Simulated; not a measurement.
# Pb2O7N2F2, r2SCAN: a self-consistent calculation at fixed positions

Program: an electronic-structure code (development build), plane waves with its own PAW datasets. The cell is a slab in vacuum. It was generated, and needn't be a real material.

## Input

Lengths are in Å, energies in eV and positions fractional. Keys for the starting density, mixing and convergence are left out.

```yaml
crystal:
  lattice:
    - [8.255988, 0.0, 0.0]
    - [1.570613, 7.131174, 0.0]
    - [0.0, 0.0, 20.11476221]
  atoms:
    - { symbol: Pb, position: [0.775038, 0.091959, 0.44897716] }
    - { symbol: Pb, position: [0.350308, 0.408278, 0.57742478] }
    - { symbol: O, position: [0.863214, 0.873377, 0.56236917] }
    - { symbol: O, position: [0.302589, 0.776198, 0.52269885] }
    - { symbol: O, position: [0.67588, 0.495285, 0.49396737] }
    - { symbol: O, position: [0.453477, 0.000662, 0.52904214] }
    - { symbol: O, position: [0.636978, 0.734369, 0.42257522] }
    - { symbol: O, position: [0.384263, 0.317507, 0.43271223] }
    - { symbol: "N", position: [0.684958, 0.55493, 0.43920503] }
    - { symbol: "N", position: [0.418925, 0.854008, 0.55064788] }
    - { symbol: F, position: [0.011273, 0.793004, 0.43404395] }
    - { symbol: F, position: [0.067398, 0.504386, 0.51671116] }
    - { symbol: O, position: [0.03727, 0.16569, 0.47931383] }
kpoints:
  mp_grid: { grid: [3, 3, 1], shift: [0.5, 0.0, 0.0] }
magnetization:
  spin_polarized: false
scf:
  occupations: { method: fermi_dirac }
  lower_state_search: "off"
hamiltonian:
  pseudopotentials: { kind: paw }
  xc: r2scan
efield:
  axis: 3
  dipole_correction: true
basis:
  ecutwfc: 500
```

## Result

- Free energy: -30179.3431 eV per cell, -2321.4879 eV per atom (its zero depends on the PAW datasets)
- Energy extrapolated to zero smearing: -30178.9383 eV per cell
- Valence electrons: 94
- k-points at the start of the run: 5
- Spin: not polarised

Electrons near each atom are the smooth valence density's integral over a sphere (radii in Å: Pb 1.40, O 0.95, N 1.02, F 0.96). The spheres may overlap, only waves up to 11 Å⁻¹ are summed, and the values aren't ionic charges.

| Atom | Electrons |
|---|---|
| Pb 1 | 11.64 |
| Pb 2 | 11.59 |
| O 3 | 5.16 |
| O 4 | 5.67 |
| O 5 | 6.00 |
| O 6 | 5.88 |
| O 7 | 5.70 |
| O 8 | 5.16 |
| N 9 | 5.88 |
| N 10 | 5.67 |
| F 11 | 6.49 |
| F 12 | 6.50 |
| O 13 | 5.19 |

Long-wave Fourier components of the smooth valence density, as its integral over the cell times exp(-iG·r), in electrons:

| h k l | d, Å | Re | Im |
|---|---|---|---|
| 0 0 1 | 20.115 | -87.7 | -2.51 |
| 0 0 2 | 10.057 | 70.4 | 4.66 |
| 1 0 0 | 8.063 | -6.33 | 2.38 |
| 1 0 1 | 7.484 | 15.4 | -5.71 |
| 1 0 -1 | 7.484 | -5.04 | 1.09 |
| 0 1 0 | 7.131 | -1.46 | 4.10 |
| 0 1 1 | 6.721 | 1.40 | -6.62 |
| 0 1 -1 | 6.721 | 0.47 | -0.95 |
| 0 0 3 | 6.705 | -46.5 | -6.01 |
| 1 0 2 | 6.291 | -20.3 | 8.15 |
| 1 0 -2 | 6.291 | 16.0 | -4.13 |
| 1 1 0 | 6.023 | 1.77 | 12.8 |
| 0 1 2 | 5.817 | 0.26 | 7.59 |
| 0 1 -2 | 5.817 | 0.41 | -1.85 |

This state isn't known to be the ground state.
